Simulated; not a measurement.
# Cl6Ti2Cs2Br, r2SCAN: a self-consistent calculation at fixed positions

Program: an electronic-structure code (development build), plane waves with its own PAW datasets. The cell is a crystal's, with a point defect. It was generated, and needn't be a real material.

## Input

Lengths are in Å, energies in eV and positions fractional. Keys for the starting density, mixing and convergence are left out.

```yaml
crystal:
  lattice:
    - [3.747478, 6.387236, -0.079504]
    - [-4.190038, 6.642748, -0.151219]
    - [0.059547, -0.110606, 6.477393]
  atoms:
    - { symbol: Cl, position: [0.170514, 0.150069, 0.24804] }
    - { symbol: Cl, position: [0.834765, 0.328429, 0.762983] }
    - { symbol: Cl, position: [0.692027, 0.159504, 0.24237] }
    - { symbol: Cl, position: [0.836158, 0.844994, 0.766289] }
    - { symbol: Cl, position: [0.166999, 0.667666, 0.255199] }
    - { symbol: Cl, position: [0.325955, 0.834321, 0.775517] }
    - { symbol: Ti, position: [0.98869, 0.009873, 0.983846] }
    - { symbol: Ti, position: [0.000405, 0.99549, 0.511253] }
    - { symbol: Cs, position: [0.357262, 0.323897, 0.739183] }
    - { symbol: Cs, position: [0.682136, 0.661953, 0.262877] }
    - { symbol: Br, position: [0.373762, 0.414662, 0.23143] }
kpoints:
  mp_grid: { grid: [3, 3, 3], shift: [0.5, 0.5, 0.0] }
magnetization:
  spin_polarized: false
scf:
  occupations: { method: fermi_dirac }
  lower_state_search: "off"
hamiltonian:
  pseudopotentials: { kind: paw }
  xc: r2scan
basis:
  ecutwfc: 500
```

## Result

- Free energy: -25685.9327 eV per cell, -2335.0848 eV per atom (its zero depends on the PAW datasets)
- Energy extrapolated to zero smearing: -25685.7260 eV per cell
- Valence electrons: 91
- k-points at the start of the run: 14
- Spin: not polarised

Electrons near each atom are the smooth valence density's integral over a sphere (radii in Å: Cl 1.28, Ti 1.40, Cs 1.40, Br 1.40). The spheres may overlap, only waves up to 11 Å⁻¹ are summed, and the values aren't ionic charges.

| Atom | Electrons |
|---|---|
| Cl 1 | 6.23 |
| Cl 2 | 6.21 |
| Cl 3 | 6.36 |
| Cl 4 | 6.25 |
| Cl 5 | 6.69 |
| Cl 6 | 6.21 |
| Ti 7 | 10.64 |
| Ti 8 | 10.54 |
| Cs 9 | 6.69 |
| Cs 10 | 6.66 |
| Br 11 | 6.89 |

Long-wave Fourier components of the smooth valence density, as its integral over the cell times exp(-iG·r), in electrons:

| h k l | d, Å | Re | Im |
|---|---|---|---|
| 0 1 0 | 6.973 | 17.1 | -3.59 |
| 1 0 0 | 6.577 | 17.1 | -2.29 |
| 1 1 0 | 6.502 | 23.6 | 6.12 |
| 0 0 1 | 6.474 | 1.92 | -3.81 |
| 0 1 -1 | 4.824 | 2.05 | -6.71 |
| 0 1 1 | 4.669 | -0.77 | 5.00 |
| 1 1 -1 | 4.667 | -2.35 | -1.29 |
| 1 0 -1 | 4.622 | 2.96 | -2.91 |
| 1 0 1 | 4.606 | -3.14 | 4.08 |
| 1 1 1 | 4.512 | 4.31 | 0.86 |
| 1 -1 0 | 3.962 | 21.2 | 0.90 |
| 1 2 0 | 3.912 | 18.1 | -4.60 |
| 2 1 0 | 3.702 | 18.1 | -2.94 |
| 0 2 0 | 3.486 | 2.66 | 2.16 |

This state isn't known to be the ground state.
